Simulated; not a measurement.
# Si2Sn, r2SCAN: a self-consistent calculation at fixed positions

Program: an electronic-structure code (development build), plane waves with its own PAW datasets. The cell is a known structure type with other elements put in, then strained and with its atoms displaced. It was generated, and needn't be a real material.

## Input

Lengths are in Å, energies in eV and positions fractional. Keys for the starting density, mixing and convergence are left out.

```yaml
crystal:
  lattice:
    - [3.757613, -0.01782, -0.015399]
    - [-1.894239, 3.344314, -0.033838]
    - [-0.01626, -0.050644, 4.021707]
  atoms:
    - { symbol: Si, position: [0.323757, 0.668197, 0.51412] }
    - { symbol: Si, position: [0.694104, 0.392006, 0.475684] }
    - { symbol: Sn, position: [0.962311, 0.004018, 0.034385] }
kpoints:
  mp_grid: { grid: [6, 5, 5], shift: [0.0, 0.5, 0.0] }
magnetization:
  spin_polarized: false
scf:
  occupations: { method: fermi_dirac }
  lower_state_search: "off"
hamiltonian:
  pseudopotentials: { kind: paw }
  xc: r2scan
basis:
  ecutwfc: 500
```

## Result

- Free energy: -7313.9423 eV per cell, -2437.9808 eV per atom (its zero depends on the PAW datasets)
- Energy extrapolated to zero smearing: -7313.9285 eV per cell
- Valence electrons: 22
- k-points at the start of the run: 76
- Spin: not polarised

Electrons near each atom are the smooth valence density's integral over a sphere (radii in Å: Si 1.40, Sn 1.40). The spheres may overlap, only waves up to 11 Å⁻¹ are summed, and the values aren't ionic charges.

| Atom | Electrons |
|---|---|
| Si 1 | 3.99 |
| Si 2 | 4.03 |
| Sn 3 | 12.32 |

Long-wave Fourier components of the smooth valence density, as its integral over the cell times exp(-iG·r), in electrons:

| h k l | d, Å | Re | Im |
|---|---|---|---|
| 0 0 1 | 4.021 | 5.83 | -2.27 |
| 0 1 0 | 3.334 | 7.00 | 0.13 |
| 1 -1 0 | 3.287 | 7.26 | 2.11 |
| 1 0 0 | 3.260 | 7.43 | 2.11 |
| 0 1 -1 | 2.599 | 8.00 | 1.11 |
| 1 0 -1 | 2.557 | 6.60 | 3.03 |
| 1 -1 1 | 2.551 | 7.36 | 0.39 |
| 1 -1 -1 | 2.538 | 6.82 | 3.26 |
| 0 1 1 | 2.536 | 7.44 | -1.76 |
| 1 0 1 | 2.509 | 7.41 | 0.11 |
| 0 0 2 | 2.010 | 4.93 | -2.18 |
| 1 -2 0 | 1.921 | 4.54 | 1.34 |
| 1 1 0 | 1.905 | 4.52 | 1.07 |
| 2 -1 0 | 1.879 | 3.85 | 2.24 |

This state isn't known to be the ground state.
